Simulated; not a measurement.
# Nb2P2S2, PBE: a self-consistent calculation at fixed positions

Program: an electronic-structure code (development build), plane waves with its own PAW datasets. The cell is a known structure type with other elements put in, then strained and with its atoms displaced. It was generated, and needn't be a real material.

## Input

Lengths are in Å, energies in eV and positions fractional. Keys for the starting density, mixing and convergence are left out.

```yaml
crystal:
  lattice:
    - [-0.002928, -0.074449, 4.804313]
    - [3.48171, -0.037691, -0.00213]
    - [1.677198, 6.270766, -2.496814]
  atoms:
    - { symbol: Nb, position: [0.60682, 0.927075, 0.233006] }
    - { symbol: Nb, position: [0.373973, 0.062902, 0.789982] }
    - { symbol: P, position: [0.204481, 0.551406, 0.958632] }
    - { symbol: P, position: [0.769523, 0.43764, 0.024223] }
    - { symbol: S, position: [0.149007, 0.75877, 0.437371] }
    - { symbol: S, position: [0.807416, 0.180883, 0.595515] }
kpoints:
  mp_grid: { grid: [4, 5, 3], shift: [0.5, 0.0, 0.5] }
magnetization:
  spin_polarized: false
scf:
  occupations: { method: fermi_dirac }
  lower_state_search: "off"
hamiltonian:
  pseudopotentials: { kind: paw }
  xc: pbe
basis:
  ecutwfc: 420
```

## Result

- Free energy: -12422.8959 eV per cell, -2070.4827 eV per atom (its zero depends on the PAW datasets)
- Energy extrapolated to zero smearing: -12422.8488 eV per cell
- Valence electrons: 48
- k-points at the start of the run: 30
- Spin: not polarised

Electrons near each atom are the smooth valence density's integral over a sphere (radii in Å: Nb 1.40, P 1.39, S 1.32). The spheres may overlap, only waves up to 11 Å⁻¹ are summed, and the values aren't ionic charges.

| Atom | Electrons |
|---|---|
| Nb 1 | 11.38 |
| Nb 2 | 11.60 |
| P 3 | 5.00 |
| P 4 | 4.86 |
| S 5 | 5.30 |
| S 6 | 5.29 |

Long-wave Fourier components of the smooth valence density, as its integral over the cell times exp(-iG·r), in electrons:

| h k l | d, Å | Re | Im |
|---|---|---|---|
| 0 0 1 | 6.249 | 2.91 | 1.04 |
| 1 0 -1 | 4.529 | -15.0 | -1.96 |
| 1 0 0 | 4.438 | -8.80 | -0.21 |
| 0 1 0 | 3.372 | 11.2 | 0.56 |
| 0 1 1 | 3.335 | 5.84 | -0.58 |
| 1 0 -2 | 3.196 | 2.76 | 0.42 |
| 0 0 2 | 3.125 | -6.50 | 1.69 |
| 1 0 1 | 3.101 | 4.02 | -0.11 |
| 1 -1 -1 | 2.821 | -8.80 | -0.99 |
| 1 1 0 | 2.816 | -7.13 | 0.42 |
| 0 1 -1 | 2.700 | -7.71 | -1.12 |
| 0 1 2 | 2.644 | -13.3 | 0.65 |
| 1 1 -1 | 2.602 | -7.88 | -2.39 |
| 1 -1 -2 | 2.572 | -3.45 | -0.45 |

This state isn't known to be the ground state.
